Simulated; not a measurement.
# Y4Ni4, a composed functional: a self-consistent calculation at fixed positions

Program: an electronic-structure code (development build), plane waves with its own PAW datasets. The cell matches entry 2106095 of the Crystallography Open Database, at 0.965 times its volume per atom.

## Input

Lengths are in Å, energies in eV and positions fractional. Keys for the starting density, mixing and convergence are left out.

```yaml
crystal:
  lattice:
    - [7.07220331, 0.0, 0.0]
    - [0.0, 4.075708, 0.0]
    - [0.0, 0.0, 5.4504194]
  atoms:
    - { symbol: "Y", position: [0.1798, 0.25, 0.1325] }
    - { symbol: "Y", position: [0.3202, 0.75, 0.6325] }
    - { symbol: "Y", position: [0.6798, 0.25, 0.3675] }
    - { symbol: "Y", position: [0.8202, 0.75, 0.8675] }
    - { symbol: Ni, position: [0.0357, 0.25, 0.6233] }
    - { symbol: Ni, position: [0.4643, 0.75, 0.1233] }
    - { symbol: Ni, position: [0.5357, 0.25, 0.8767] }
    - { symbol: Ni, position: [0.9643, 0.75, 0.3767] }
kpoints:
  mp_grid: { grid: [3, 5, 4], shift: [0.0, 0.0, 0.5] }
magnetization:
  spin_polarized: false
scf:
  occupations: { method: gaussian, width: 0.0769 }
  lower_state_search: "off"
hamiltonian:
  pseudopotentials: { kind: paw }
  xc:
    exchange: { pbe: { weight: 1.0, kappa: 0.67, mu: 0.1551 } }
    correlation: lyp
basis:
  ecutwfc: 420
```

## Result

- Free energy: -38478.0518 eV per cell, -4809.7565 eV per atom (its zero depends on the PAW datasets)
- Energy extrapolated to zero smearing: -38478.0437 eV per cell
- Valence electrons: 116
- k-points at the start of the run: 12
- Spin: not polarised

Electrons near each atom are the smooth valence density's integral over a sphere (radii in Å: Y 1.40, Ni 1.38). The spheres may overlap, only waves up to 11 Å⁻¹ are summed, and the values aren't ionic charges.

| Atom | Electrons |
|---|---|
| Y 1 | 8.95 |
| Y 2 | 8.95 |
| Y 3 | 8.95 |
| Y 4 | 8.95 |
| Ni 5 | 17.71 |
| Ni 6 | 17.71 |
| Ni 7 | 17.71 |
| Ni 8 | 17.71 |

Long-wave Fourier components of the smooth valence density, as its integral over the cell times exp(-iG·r), in electrons:

| h k l | d, Å | Re | Im |
|---|---|---|---|
| 1 0 1 | 4.317 | -35.1 | 0.00 |
| 1 0 -1 | 4.317 | -35.1 | 0.00 |
| 2 0 0 | 3.536 | 37.0 | 0.00 |
| 0 1 1 | 3.264 | 22.7 | 0.00 |
| 0 1 -1 | 3.264 | -22.7 | 0.00 |
| 2 0 1 | 2.966 | 4.69 | 0.00 |
| 2 0 -1 | 2.966 | -4.69 | 0.00 |
| 1 1 1 | 2.964 | -4.02 | 0.00 |
| 1 1 -1 | 2.964 | -4.02 | 0.00 |
| 1 -1 1 | 2.964 | 4.02 | 0.00 |
| 1 -1 -1 | 2.964 | 4.02 | 0.00 |
| 0 0 2 | 2.725 | -0.89 | 0.00 |
| 2 1 0 | 2.671 | -36.4 | 0.00 |
| 2 -1 0 | 2.671 | 36.4 | 0.00 |

This state isn't known to be the ground state.
